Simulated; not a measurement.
# ThTe, PBE: a self-consistent calculation at fixed positions

Program: an electronic-structure code (development build), plane waves with its own PAW datasets. The cell matches entry 1539714 of the Crystallography Open Database, at 0.967 times its volume per atom.

## Input

Lengths are in Å, energies in eV and positions fractional. Keys for the starting density, mixing and convergence are left out.

```yaml
crystal:
  lattice:
    - [3.795815, 0.0, 0.0]
    - [0.0, 3.795815, 0.0]
    - [0.0, 0.0, 3.795815]
  atoms:
    - { symbol: Th, position: [0.0, 0.0, 0.0] }
    - { symbol: Te, position: [0.5, 0.5, 0.5] }
kpoints:
  mp_grid: { grid: [5, 5, 5], shift: [0.0, 0.0, 0.0] }
magnetization:
  spin_polarized: false
scf:
  occupations: { method: fermi_dirac }
  lower_state_search: "off"
hamiltonian:
  pseudopotentials: { kind: paw }
  xc: pbe
basis:
  ecutwfc: 420
```

## Result

- Free energy: -20215.7662 eV per cell, -10107.8831 eV per atom (its zero depends on the PAW datasets)
- Energy extrapolated to zero smearing: -20215.7350 eV per cell
- Valence electrons: 28
- k-points at the start of the run: 10
- Spin: not polarised

Electrons near each atom are the smooth valence density's integral over a sphere (radii in Å: Th 1.40, Te 1.40). The spheres may overlap, only waves up to 11 Å⁻¹ are summed, and the values aren't ionic charges.

| Atom | Electrons |
|---|---|
| Th 1 | 8.60 |
| Te 2 | 14.28 |

Long-wave Fourier components of the smooth valence density, as its integral over the cell times exp(-iG·r), in electrons:

| h k l | d, Å | Re | Im |
|---|---|---|---|
| 0 0 1 | 3.796 | -5.53 | 0.00 |
| 0 1 0 | 3.796 | -5.53 | 0.00 |
| 1 0 0 | 3.796 | -5.53 | 0.00 |
| 0 1 1 | 2.684 | 11.3 | 0.00 |
| 0 1 -1 | 2.684 | 11.3 | 0.00 |
| 1 0 1 | 2.684 | 11.3 | 0.00 |
| 1 0 -1 | 2.684 | 11.3 | 0.00 |
| 1 1 0 | 2.684 | 11.3 | 0.00 |
| 1 -1 0 | 2.684 | 11.3 | 0.00 |
| 1 1 1 | 2.192 | -5.24 | 0.00 |
| 1 1 -1 | 2.192 | -5.24 | 0.00 |
| 1 -1 1 | 2.192 | -5.24 | 0.00 |
| 1 -1 -1 | 2.192 | -5.24 | 0.00 |
| 0 0 2 | 1.898 | 6.39 | 0.00 |

This state isn't known to be the ground state.
